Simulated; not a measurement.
# DySi2Pd2, a composed functional: a self-consistent calculation at fixed positions

Program: an electronic-structure code (development build), plane waves with its own PAW datasets. The cell is a known structure type with other elements put in, at an estimated volume. It was generated, and needn't be a real material.

## Input

Lengths are in Å, energies in eV and positions fractional. Keys for the starting density, mixing and convergence are left out.

```yaml
crystal:
  lattice:
    - [0.0, 4.143308, 0.0]
    - [4.143308, 0.0, 0.0]
    - [2.071654, 2.071654, -4.948116]
  atoms:
    - { symbol: Dy, position: [0.0, 0.0, 0.0] }
    - { symbol: Si, position: [0.385, 0.385, 0.23] }
    - { symbol: Si, position: [0.615, 0.615, 0.77] }
    - { symbol: Pd, position: [0.75, 0.25, 0.5] }
    - { symbol: Pd, position: [0.25, 0.75, 0.5] }
kpoints:
  mp_grid: { grid: [5, 5, 4], shift: [0.5, 0.5, 0.5] }
magnetization:
  spin_polarized: false
scf:
  occupations: { method: fermi_dirac }
  lower_state_search: standard
hamiltonian:
  pseudopotentials: { kind: paw }
  xc: { exchange: r2scan, correlation: pbe }
basis:
  ecutwfc: 500
```

## Result

- Free energy: -25865.2276 eV per cell, -5173.0455 eV per atom (its zero depends on the PAW datasets)
- Energy extrapolated to zero smearing: -25865.0640 eV per cell
- Valence electrons: 64
- k-points at the start of the run: 50 (the crystal's symmetry wasn't imposed)
- Spin: not polarised

Electrons near each atom are the smooth valence density's integral over a sphere (radii in Å: Dy 1.40, Si 1.40, Pd 1.40). The spheres may overlap, only waves up to 11 Å⁻¹ are summed, and the values aren't ionic charges.

| Atom | Electrons |
|---|---|
| Dy 1 | 17.75 |
| Si 2 | 3.76 |
| Si 3 | 3.76 |
| Pd 4 | 17.58 |
| Pd 5 | 17.58 |

Long-wave Fourier components of the smooth valence density, as its integral over the cell times exp(-iG·r), in electrons:

| h k l | d, Å | Re | Im |
|---|---|---|---|
| 0 0 1 | 4.948 | -13.4 | 0.00 |
| 0 1 0 | 3.822 | 11.8 | 0.00 |
| 0 1 1 | 3.822 | 11.8 | 0.00 |
| 1 0 0 | 3.822 | 11.8 | 0.00 |
| 1 0 1 | 3.822 | 11.8 | 0.00 |
| 1 1 1 | 2.930 | -8.57 | 0.00 |
| 1 -1 0 | 2.930 | -8.57 | 0.00 |
| 0 1 2 | 2.581 | 11.8 | 0.00 |
| 0 1 -1 | 2.581 | 11.8 | 0.00 |
| 1 0 2 | 2.581 | 11.8 | 0.00 |
| 1 0 -1 | 2.581 | 11.8 | 0.00 |
| 1 1 0 | 2.521 | 31.0 | 0.00 |
| 1 1 2 | 2.521 | 31.0 | 0.00 |
| 1 -1 1 | 2.521 | 31.0 | 0.00 |

This state isn't known to be the ground state.
